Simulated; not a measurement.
# SiHg, HSE06: a self-consistent calculation at fixed positions

Program: an electronic-structure code (development build), plane waves with its own PAW datasets. The cell is a known structure type with other elements put in, at an estimated volume. It was generated, and needn't be a real material.

## Input

Lengths are in Å, energies in eV and positions fractional. Keys for the starting density, mixing and convergence are left out.

```yaml
crystal:
  lattice:
    - [3.385694, 0.0, 0.0]
    - [0.0, 3.385694, 0.0]
    - [0.0, 0.0, 3.385694]
  atoms:
    - { symbol: Si, position: [0.0, 0.0, 0.0] }
    - { symbol: Hg, position: [0.5, 0.5, 0.5] }
kpoints:
  mp_grid: { grid: [3, 3, 3], shift: [0, 0, 0] }
magnetization:
  spin_polarized: false
scf:
  occupations: { method: fermi_dirac, width: 0.087 }
hamiltonian:
  pseudopotentials: { kind: paw }
  xc: hse06
basis:
  ecutwfc: 420
```

## Result

The hybrid ran on the mesh above. Its free energy and density were then corrected to a 5×5×5 mesh, by adding the change that a PBE run showed between the two meshes.

- Free energy: -14451.6669 eV per cell, -7225.8335 eV per atom (its zero depends on the PAW datasets)
- Valence electrons: 24
- k-points at the start of the run: 4
- Spin: not polarised

Electrons near each atom are the smooth valence density's integral over a sphere (radii in Å: Si 1.40, Hg 1.40). The spheres may overlap, only waves up to 11 Å⁻¹ are summed, and the values aren't ionic charges.

| Atom | Electrons |
|---|---|
| Si 1 | 2.92 |
| Hg 2 | 18.65 |

Long-wave Fourier components of the smooth valence density, as its integral over the cell times exp(-iG·r), in electrons:

| h k l | d, Å | Re | Im |
|---|---|---|---|
| 0 0 1 | 3.386 | -12.3 | 0.00 |
| 0 1 0 | 3.386 | -12.3 | 0.00 |
| 1 0 0 | 3.386 | -12.3 | 0.00 |
| 0 1 1 | 2.394 | 10.3 | 0.00 |
| 0 1 -1 | 2.394 | 10.3 | 0.00 |
| 1 0 1 | 2.394 | 10.3 | 0.00 |
| 1 0 -1 | 2.394 | 10.3 | 0.00 |
| 1 1 0 | 2.394 | 10.3 | 0.00 |
| 1 -1 0 | 2.394 | 10.3 | 0.00 |
| 1 1 1 | 1.955 | -7.48 | 0.00 |
| 1 1 -1 | 1.955 | -7.48 | 0.00 |
| 1 -1 1 | 1.955 | -7.48 | 0.00 |
| 1 -1 -1 | 1.955 | -7.48 | 0.00 |
| 0 0 2 | 1.693 | 5.58 | 0.00 |

This state isn't known to be the ground state.
